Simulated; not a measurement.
# Hg2Ba2Cr2, ωPBEh: a self-consistent calculation at fixed positions

Program: an electronic-structure code (development build), plane waves with its own PAW datasets. The cell is a known structure type with other elements put in, at an estimated volume. It was generated, and needn't be a real material.

## Input

Lengths are in Å, energies in eV and positions fractional. Keys for the starting density, mixing and convergence are left out.

```yaml
crystal:
  lattice:
    - [4.580557, 0.0, 0.0]
    - [-2.290278, 3.966883, 0.0]
    - [0.0, 0.0, 9.158287]
  atoms:
    - { symbol: Hg, position: [0.3333, 0.6667, 0.25] }
    - { symbol: Hg, position: [0.6666, 0.3333, 0.75] }
    - { symbol: Ba, position: [0.0, 0.0, 0.0] }
    - { symbol: Ba, position: [0.0, 0.0, 0.5] }
    - { symbol: Cr, position: [0.3333, 0.6667, 0.75], spin: 3.0 }
    - { symbol: Cr, position: [0.6666, 0.3333, 0.25], spin: -3.0 }
kpoints:
  mp_grid: { grid: [3, 3, 1], shift: [0, 0, 0] }
magnetization:
  spin_polarized: true
scf:
  occupations: { method: fermi_dirac }
hamiltonian:
  pseudopotentials: { kind: paw }
  xc: wpbeh
basis:
  ecutwfc: 420
```

## Result

The hybrid ran on the mesh above. Its free energy and density were then corrected to a 5×5×2 mesh, by adding the change that a PBE run showed between the two meshes.

- Free energy: -46264.6651 eV per cell, -7710.7775 eV per atom (its zero depends on the PAW datasets)
- Valence electrons: 88
- k-points at the start of the run: 5
- Spin: collinear
- Total spin moment of the cell: about 0.0 μB

Electrons near each atom are the smooth valence density's integral over a sphere (radii in Å: Hg 1.40, Ba 1.40, Cr 1.40). The spheres may overlap, only waves up to 11 Å⁻¹ are summed, and the values aren't ionic charges. The spin moments are the program's own, from other spheres that don't overlap.

| Atom | Electrons | Spin moment, μB |
|---|---|---|
| Hg 1 | 18.78 | -0.04 |
| Hg 2 | 18.78 | 0.04 |
| Ba 3 | 7.38 | 0.00 |
| Ba 4 | 7.38 | 0.00 |
| Cr 5 | 13.16 | 3.98 |
| Cr 6 | 13.16 | -3.98 |

Long-wave Fourier components of the smooth valence density, as its integral over the cell times exp(-iG·r), in electrons:

| h k l | d, Å | Re | Im |
|---|---|---|---|
| 0 0 2 | 4.579 | -43.6 | 0.00 |
| 0 1 0 | 3.967 | -15.8 | 0.00 |
| 1 0 0 | 3.967 | -15.8 | -0.01 |
| 1 -1 0 | 3.967 | -15.8 | -0.01 |
| 0 1 1 | 3.640 | 6.68 | 0.00 |
| 0 1 -1 | 3.640 | -6.68 | 0.00 |
| 1 0 1 | 3.640 | -6.68 | 0.00 |
| 1 0 -1 | 3.640 | 6.68 | 0.00 |
| 1 -1 1 | 3.640 | 6.68 | 0.00 |
| 1 -1 -1 | 3.640 | -6.68 | 0.00 |
| 0 1 2 | 2.998 | 28.6 | 0.00 |
| 0 1 -2 | 2.998 | 28.6 | 0.00 |
| 1 0 2 | 2.998 | 28.7 | 0.01 |
| 1 0 -2 | 2.998 | 28.7 | 0.01 |

This state isn't known to be the ground state.
